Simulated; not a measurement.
# CdF, PBE: a self-consistent calculation at fixed positions

Program: an electronic-structure code (development build), plane waves with its own PAW datasets. The cell is a known structure type with other elements put in, then strained and with its atoms displaced. It was generated, and needn't be a real material.

## Input

Lengths are in Å, energies in eV and positions fractional. Keys for the starting density, mixing and convergence are left out.

```yaml
crystal:
  lattice:
    - [0.001502, 2.328371, 2.328492]
    - [2.336154, -0.004031, 2.334025]
    - [2.323805, 2.321555, 0.008318]
  atoms:
    - { symbol: Cd, position: [0.96565, 0.004335, 0.043703] }
    - { symbol: F, position: [0.535443, 0.438721, 0.52096] }
kpoints:
  mp_grid: { grid: [7, 7, 7], shift: [0.5, 0.5, 0.5] }
magnetization:
  spin_polarized: false
scf:
  occupations: { method: fermi_dirac }
  lower_state_search: "off"
hamiltonian:
  pseudopotentials: { kind: paw }
  xc: pbe
basis:
  ecutwfc: 420
```

## Result

- Free energy: -9061.5886 eV per cell, -4530.7943 eV per atom (its zero depends on the PAW datasets)
- Energy extrapolated to zero smearing: -9061.5797 eV per cell
- Valence electrons: 27
- k-points at the start of the run: 172
- Spin: not polarised

Electrons near each atom are the smooth valence density's integral over a sphere (radii in Å: Cd 1.40, F 0.96). The spheres may overlap, only waves up to 11 Å⁻¹ are summed, and the values aren't ionic charges.

| Atom | Electrons |
|---|---|
| Cd 1 | 18.84 |
| F 2 | 6.76 |

Long-wave Fourier components of the smooth valence density, as its integral over the cell times exp(-iG·r), in electrons:

| h k l | d, Å | Re | Im |
|---|---|---|---|
| 0 1 0 | 2.696 | 7.73 | -2.24 |
| 1 1 1 | 2.690 | 7.30 | -1.22 |
| 1 0 0 | 2.688 | 7.18 | 3.77 |
| 0 0 1 | 2.677 | 6.89 | -2.69 |
| 0 1 1 | 2.329 | 14.9 | -2.11 |
| 1 1 0 | 2.327 | 15.3 | 2.80 |
| 1 0 1 | 2.327 | 15.3 | -2.24 |
| 1 2 1 | 1.651 | 9.85 | 0.47 |
| 1 -1 0 | 1.650 | 9.38 | -0.09 |
| 2 1 1 | 1.646 | 10.0 | 0.31 |
| 0 1 -1 | 1.644 | 9.48 | 3.24 |
| 1 1 2 | 1.642 | 9.61 | -2.77 |
| 1 0 -1 | 1.641 | 9.22 | 3.00 |
| 0 2 1 | 1.408 | 2.97 | -3.09 |

This state isn't known to be the ground state.
